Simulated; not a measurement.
# Pt2Cu2As2Se4, HSE06: a self-consistent calculation at fixed positions

Program: an electronic-structure code (development build), plane waves with its own PAW datasets. The cell is a known structure type with other elements put in, then strained and with its atoms displaced. It was generated, and needn't be a real material.

## Input

Lengths are in Å, energies in eV and positions fractional. Keys for the starting density, mixing and convergence are left out.

```yaml
crystal:
  lattice:
    - [3.840763, -0.008557, -0.026713]
    - [1.938465, -8.236535, 0.053169]
    - [0.041619, 0.049043, -5.945333]
  atoms:
    - { symbol: Pt, position: [0.223869, 0.636277, 0.731389] }
    - { symbol: Pt, position: [0.876788, 0.35064, 0.262528] }
    - { symbol: Cu, position: [0.514953, 0.100421, 0.758253] }
    - { symbol: Cu, position: [0.592643, 0.923523, 0.258373] }
    - { symbol: As, position: [0.281555, 0.521604, 0.133277] }
    - { symbol: As, position: [0.807638, 0.470702, 0.661737] }
    - { symbol: Se, position: [0.471179, 0.165231, 0.363878] }
    - { symbol: Se, position: [0.603225, 0.856848, 0.85092] }
    - { symbol: Se, position: [0.164248, 0.767362, 0.341877] }
    - { symbol: Se, position: [0.914034, 0.237804, 0.857341] }
kpoints:
  mp_grid: { grid: [3, 1, 2], shift: [0, 0, 0] }
magnetization:
  spin_polarized: false
scf:
  occupations: { method: fermi_dirac, width: 0.0353 }
hamiltonian:
  pseudopotentials: { kind: paw }
  xc: hse06
basis:
  ecutwfc: 420
```

## Result

The hybrid ran on the mesh above. Its free energy and density were then corrected to a 5×3×3 mesh, by adding the change that a PBE run showed between the two meshes.

- Free energy: -69898.0503 eV per cell, -6989.8050 eV per atom (its zero depends on the PAW datasets)
- Valence electrons: 168
- k-points at the start of the run: 4
- Spin: not polarised

Electrons near each atom are the smooth valence density's integral over a sphere (radii in Å: Pt 1.40, Cu 1.40, As 1.40, Se 1.40). The spheres may overlap, only waves up to 11 Å⁻¹ are summed, and the values aren't ionic charges.

| Atom | Electrons |
|---|---|
| Pt 1 | 17.15 |
| Pt 2 | 17.14 |
| Cu 3 | 19.21 |
| Cu 4 | 19.07 |
| As 5 | 14.15 |
| As 6 | 14.44 |
| Se 7 | 15.43 |
| Se 8 | 15.26 |
| Se 9 | 15.21 |
| Se 10 | 15.37 |

Long-wave Fourier components of the smooth valence density, as its integral over the cell times exp(-iG·r), in electrons:

| h k l | d, Å | Re | Im |
|---|---|---|---|
| 0 1 0 | 8.231 | 2.23 | -5.06 |
| 0 0 1 | 5.944 | -0.98 | 1.27 |
| 0 1 -1 | 4.857 | -2.53 | 1.56 |
| 0 1 1 | 4.782 | 3.07 | -3.02 |
| 0 2 0 | 4.116 | -3.44 | 0.53 |
| 1 1 0 | 3.744 | -17.9 | 10.3 |
| 1 0 0 | 3.736 | -21.2 | 7.07 |
| 0 2 -1 | 3.410 | -28.6 | 4.72 |
| 0 2 1 | 3.358 | 34.4 | 7.29 |
| 1 0 1 | 3.188 | -8.83 | 2.45 |
| 1 1 1 | 3.182 | 6.59 | -4.78 |
| 1 1 -1 | 3.154 | -7.91 | -1.85 |
| 1 2 0 | 3.153 | -56.2 | 19.1 |
| 1 -1 0 | 3.140 | -63.4 | 18.5 |

This state isn't known to be the ground state.
